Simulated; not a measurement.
# NbGa2Mg3Mn3, r2SCAN +U: a self-consistent calculation at fixed positions

Program: an electronic-structure code (development build), plane waves with its own PAW datasets. The cell is a known structure type with other elements put in, at an estimated volume. It was generated, and needn't be a real material.

## Input

Lengths are in Å, energies in eV and positions fractional. Keys for the starting density, mixing and convergence are left out.

```yaml
crystal:
  lattice:
    - [3.216013, 5.570297, 0.0]
    - [-3.216013, 5.570297, 0.0]
    - [0.0, 0.0, 3.9219]
  atoms:
    - { symbol: Nb, position: [0.0, 0.0, 0.5] }
    - { symbol: Ga, position: [0.3333, 0.3334, 0.0] }
    - { symbol: Ga, position: [0.6667, 0.6666, 0.0] }
    - { symbol: Mg, position: [0.569, 0.431, 0.5] }
    - { symbol: Mg, position: [0.431, 0.0, 0.5] }
    - { symbol: Mg, position: [0.0, 0.569, 0.5] }
    - { symbol: Mn, position: [0.261, 0.739, 0.0] }
    - { symbol: Mn, position: [0.739, 0.0, 0.0] }
    - { symbol: Mn, position: [0.0, 0.261, 0.0] }
kpoints:
  mp_grid: { grid: [3, 3, 5], shift: [0.0, 0.0, 0.0] }
magnetization:
  spin_polarized: false
scf:
  occupations: { method: fermi_dirac, width: 0.0165 }
  lower_state_search: "off"
hamiltonian:
  pseudopotentials: { kind: paw }
  xc: r2scan
  hubbard:
    projectors: all-electron-ortho-atomic
    sites:
      - { species: Mn, l: d, u_eff: 1.19 }
      - { species: Nb, l: d, u_eff: 2.17 }
basis:
  ecutwfc: 500
```

## Result

- Free energy: -29623.9404 eV per cell, -3291.5489 eV per atom (its zero depends on the PAW datasets)
- Energy extrapolated to zero smearing: -29623.9364 eV per cell
- Valence electrons: 114
- k-points at the start of the run: 12
- Spin: not polarised

Electrons near each atom are the smooth valence density's integral over a sphere (radii in Å: Nb 1.40, Ga 1.40, Mg 1.40, Mn 1.40). The spheres may overlap, only waves up to 11 Å⁻¹ are summed, and the values aren't ionic charges.

| Atom | Electrons |
|---|---|
| Nb 1 | 11.57 |
| Ga 2 | 12.50 |
| Ga 3 | 12.50 |
| Mg 4 | 9.11 |
| Mg 5 | 9.11 |
| Mg 6 | 9.11 |
| Mn 7 | 14.69 |
| Mn 8 | 14.69 |
| Mn 9 | 14.69 |

Eigenvalues of the Hubbard occupation matrices (for one spin):

- Nb 1 4d: 0.40 0.47 0.47 0.50 0.50
- Mn 7 3d: 0.33 0.55 0.63 0.71 0.83
- Mn 8 3d: 0.33 0.54 0.63 0.71 0.83
- Mn 9 3d: 0.33 0.55 0.63 0.71 0.83

Long-wave Fourier components of the smooth valence density, as its integral over the cell times exp(-iG·r), in electrons:

| h k l | d, Å | Re | Im |
|---|---|---|---|
| 0 1 0 | 5.570 | 3.41 | 0.00 |
| 1 1 0 | 5.570 | 3.42 | 0.00 |
| 1 0 0 | 5.570 | 3.42 | 0.00 |
| 0 0 1 | 3.922 | 24.2 | 0.00 |
| 1 2 0 | 3.216 | 5.31 | 11.5 |
| 1 -1 0 | 3.216 | 5.31 | 11.5 |
| 2 1 0 | 3.216 | 5.31 | -11.5 |
| 0 1 1 | 3.207 | -1.43 | 0.00 |
| 0 1 -1 | 3.207 | -1.43 | 0.00 |
| 1 1 1 | 3.207 | -1.42 | 0.00 |
| 1 1 -1 | 3.207 | -1.42 | 0.00 |
| 1 0 1 | 3.207 | -1.42 | 0.00 |
| 1 0 -1 | 3.207 | -1.42 | 0.00 |
| 0 2 0 | 2.785 | 3.44 | 0.00 |

This state isn't known to be the ground state.
